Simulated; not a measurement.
# Lu2V2O8, PBE +U: a self-consistent calculation at fixed positions

Program: an electronic-structure code (development build), plane waves with its own PAW datasets. The cell matches entry 9013521 of the Crystallography Open Database, at 1.038 times its volume per atom.

## Input

Lengths are in Å, energies in eV and positions fractional. Keys for the starting density, mixing and convergence are left out.

```yaml
crystal:
  lattice:
    - [-3.55857095, 3.55857095, 3.16397298]
    - [3.55857095, -3.55857095, 3.16397298]
    - [3.55857095, 3.55857095, -3.16397298]
  atoms:
    - { symbol: Lu, position: [0.875, 0.125, 0.75] }
    - { symbol: Lu, position: [0.125, 0.875, 0.25] }
    - { symbol: V, position: [0.625, 0.375, 0.25] }
    - { symbol: V, position: [0.375, 0.625, 0.75] }
    - { symbol: O, position: [0.6416, 0.2053, 0.4363] }
    - { symbol: O, position: [0.2053, 0.269, 0.5637] }
    - { symbol: O, position: [0.269, 0.2053, 0.0637] }
    - { symbol: O, position: [0.2053, 0.6416, 0.9363] }
    - { symbol: O, position: [0.3584, 0.7947, 0.5637] }
    - { symbol: O, position: [0.7947, 0.3584, 0.0637] }
    - { symbol: O, position: [0.731, 0.7947, 0.9363] }
    - { symbol: O, position: [0.7947, 0.731, 0.4363] }
kpoints:
  mp_grid: { grid: [4, 4, 4], shift: [0.5, 0.5, 0.5] }
magnetization:
  spin_polarized: true
scf:
  occupations: { method: fermi_dirac, width: 0.0257 }
hamiltonian:
  pseudopotentials: { kind: paw }
  xc: pbe
  hubbard:
    projectors: all-electron-ortho-atomic
    sites: [{ species: V, l: d, u: 6.41, j: 0.66 }]
basis:
  ecutwfc: 420
```

## Result

- Free energy: -39832.5574 eV per cell, -3319.3798 eV per atom (its zero depends on the PAW datasets)
- Energy extrapolated to zero smearing: -39832.5574 eV per cell
- Valence electrons: 124
- k-points at the start of the run: 11
- Spin: collinear, with every site's spin moment under 0.01 μB

Electrons near each atom are the smooth valence density's integral over a sphere (radii in Å: Lu 1.40, V 1.40, O 0.95). The spheres may overlap, only waves up to 11 Å⁻¹ are summed, and the values aren't ionic charges.

| Atom | Electrons |
|---|---|
| Lu 1 | 22.84 |
| Lu 2 | 22.84 |
| V 3 | 14.84 |
| V 4 | 14.84 |
| O 5 | 5.76 |
| O 6 | 5.76 |
| O 7 | 5.76 |
| O 8 | 5.76 |
| O 9 | 5.76 |
| O 10 | 5.76 |
| O 11 | 5.76 |
| O 12 | 5.76 |

Long-wave Fourier components of the smooth valence density, as its integral over the cell times exp(-iG·r), in electrons:

| h k l | d, Å | Re | Im |
|---|---|---|---|
| 0 1 0 | 4.729 | 12.7 | 0.00 |
| 0 1 -1 | 4.729 | -12.7 | 0.00 |
| 1 0 0 | 4.729 | 12.7 | 0.00 |
| 1 0 -1 | 4.729 | 12.7 | 0.00 |
| 1 -1 -1 | 3.559 | 61.4 | 0.00 |
| 1 -1 1 | 3.559 | -61.4 | 0.00 |
| 1 0 -2 | 2.843 | -2.63 | 0.00 |
| 1 -2 0 | 2.843 | -2.63 | 0.00 |
| 2 -1 -1 | 2.843 | 2.63 | 0.00 |
| 0 1 1 | 2.843 | 2.63 | 0.00 |
| 0 1 -2 | 2.843 | -2.63 | 0.00 |
| 1 0 1 | 2.843 | -2.63 | 0.00 |
| 1 -2 1 | 2.843 | -2.63 | 0.00 |
| 2 -1 0 | 2.843 | -2.63 | 0.00 |

This state isn't known to be the ground state.
